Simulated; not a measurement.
# Mn3O7Cd2, PBE: a self-consistent calculation at fixed positions

Program: an electronic-structure code (development build), plane waves with its own PAW datasets. The cell is a crystal's, with a point defect. It was generated, and needn't be a real material.

## Input

Lengths are in Å, energies in eV and positions fractional. Keys for the starting density, mixing and convergence are left out.

```yaml
crystal:
  lattice:
    - [-0.055289, 5.714424, -0.023524]
    - [5.473453, -2.908645, 0.023279]
    - [1.650292, 0.003149, -4.675905]
  atoms:
    - { symbol: Mn, position: [0.266531, 0.998674, 0.999331] }
    - { symbol: Mn, position: [0.745695, 0.014882, 0.98011] }
    - { symbol: O, position: [0.09779, 0.185605, 0.118843] }
    - { symbol: O, position: [0.901193, 0.82945, 0.927347] }
    - { symbol: Mn, position: [0.993545, 0.007137, 0.499454] }
    - { symbol: O, position: [0.13797, 0.83173, 0.386582] }
    - { symbol: O, position: [0.673397, 0.823679, 0.383092] }
    - { symbol: O, position: [0.86829, 0.193947, 0.572416] }
    - { symbol: Cd, position: [0.717291, 0.437736, 0.339816] }
    - { symbol: Cd, position: [0.295023, 0.574075, 0.635502] }
    - { symbol: O, position: [0.637628, 0.207956, 0.065174] }
    - { symbol: O, position: [0.39159, 0.790867, 0.931707] }
kpoints:
  mp_grid: { grid: [4, 4, 4], shift: [0.5, 0.0, 0.0] }
magnetization:
  spin_polarized: false
scf:
  occupations: { method: fermi_dirac, width: 0.0109 }
  lower_state_search: "off"
hamiltonian:
  pseudopotentials: { kind: paw }
  xc: pbe
basis:
  ecutwfc: 420
```

## Result

- Free energy: -32172.1888 eV per cell, -2681.0157 eV per atom (its zero depends on the PAW datasets)
- Energy extrapolated to zero smearing: -32172.1844 eV per cell
- Valence electrons: 127
- k-points at the start of the run: 32
- Spin: not polarised

Electrons near each atom are the smooth valence density's integral over a sphere (radii in Å: Mn 1.40, O 0.95, Cd 1.40). The spheres may overlap, only waves up to 11 Å⁻¹ are summed, and the values aren't ionic charges.

| Atom | Electrons |
|---|---|
| Mn 1 | 15.54 |
| Mn 2 | 16.34 |
| O 3 | 5.69 |
| O 4 | 5.73 |
| Mn 5 | 16.28 |
| O 6 | 5.70 |
| O 7 | 5.71 |
| O 8 | 5.74 |
| Cd 9 | 18.67 |
| Cd 10 | 18.73 |
| O 11 | 5.71 |
| O 12 | 5.67 |

Long-wave Fourier components of the smooth valence density, as its integral over the cell times exp(-iG·r), in electrons:

| h k l | d, Å | Re | Im |
|---|---|---|---|
| 0 1 0 | 5.138 | 22.1 | 3.81 |
| 1 -1 0 | 5.038 | 2.64 | 6.59 |
| 1 0 0 | 4.950 | 8.62 | 6.25 |
| 0 0 1 | 4.679 | -1.70 | -5.89 |
| 0 1 1 | 4.225 | 18.6 | -3.37 |
| 1 -1 -1 | 3.729 | 16.5 | -3.16 |
| 1 0 1 | 3.724 | 8.45 | -2.50 |
| 1 -1 1 | 3.191 | -34.2 | -7.59 |
| 1 0 -1 | 3.149 | -29.9 | -0.44 |
| 0 1 -1 | 3.001 | 35.2 | -3.74 |
| 1 -2 0 | 2.965 | 19.5 | -0.56 |
| 1 1 0 | 2.912 | 32.9 | -2.52 |
| 1 -2 -1 | 2.902 | -33.2 | 1.46 |
| 1 1 1 | 2.866 | -38.9 | 3.37 |

This state isn't known to be the ground state.
